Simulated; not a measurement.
# P2Tl2K2, a composed functional: a self-consistent calculation at fixed positions

Program: an electronic-structure code (development build), plane waves with its own PAW datasets. The cell is a known structure type with other elements put in, then strained and with its atoms displaced. It was generated, and needn't be a real material.

## Input

Lengths are in Å, energies in eV and positions fractional. Keys for the starting density, mixing and convergence are left out.

```yaml
crystal:
  lattice:
    - [2.247738, 3.901046, 0.015132]
    - [-2.237813, 3.895315, 0.014502]
    - [0.001562, 0.042417, 11.131765]
  atoms:
    - { symbol: P, position: [0.357258, 0.322669, 0.245641] }
    - { symbol: P, position: [0.668576, 0.66266, 0.751253] }
    - { symbol: Tl, position: [0.332569, 0.327004, 0.752351] }
    - { symbol: Tl, position: [0.657117, 0.668659, 0.250231] }
    - { symbol: K, position: [0.012164, 0.995144, 0.000175] }
    - { symbol: K, position: [0.000906, 0.009743, 0.500911] }
kpoints:
  mp_grid: { grid: [5, 5, 2], shift: [0.5, 0.0, 0.0] }
magnetization:
  spin_polarized: false
scf:
  occupations: { method: gaussian, width: 0.0708 }
  lower_state_search: "off"
hamiltonian:
  pseudopotentials: { kind: paw }
  xc: { exchange: r2scan, correlation: pbesol }
basis:
  ecutwfc: 500
```

## Result

- Free energy: -27560.9057 eV per cell, -4593.4843 eV per atom (its zero depends on the PAW datasets)
- Energy extrapolated to zero smearing: -27560.8977 eV per cell
- Valence electrons: 54
- k-points at the start of the run: 26
- Spin: not polarised

Electrons near each atom are the smooth valence density's integral over a sphere (radii in Å: P 1.39, Tl 1.40, K 1.40). The spheres may overlap, only waves up to 11 Å⁻¹ are summed, and the values aren't ionic charges.

| Atom | Electrons |
|---|---|
| P 1 | 4.43 |
| P 2 | 4.43 |
| Tl 3 | 11.39 |
| Tl 4 | 11.40 |
| K 5 | 7.82 |
| K 6 | 7.81 |

Long-wave Fourier components of the smooth valence density, as its integral over the cell times exp(-iG·r), in electrons:

| h k l | d, Å | Re | Im |
|---|---|---|---|
| 0 0 1 | 11.132 | 0.33 | 0.04 |
| 0 0 2 | 5.566 | -14.4 | 0.10 |
| 1 1 0 | 3.898 | 0.92 | -1.01 |
| 1 0 0 | 3.892 | -0.20 | -0.50 |
| 0 1 0 | 3.884 | 1.16 | -0.41 |
| 0 0 3 | 3.711 | -0.59 | 0.03 |
| 1 1 1 | 3.688 | -9.88 | -0.49 |
| 1 0 1 | 3.679 | 9.73 | 0.25 |
| 0 1 1 | 3.671 | 9.98 | 0.38 |
| 1 1 -1 | 3.670 | 9.69 | 1.09 |
| 1 0 -1 | 3.670 | -9.97 | -1.43 |
| 0 1 -1 | 3.663 | -10.1 | 0.35 |
| 1 1 2 | 3.204 | 19.8 | -0.52 |
| 1 0 2 | 3.196 | 20.7 | -0.54 |

This state isn't known to be the ground state.
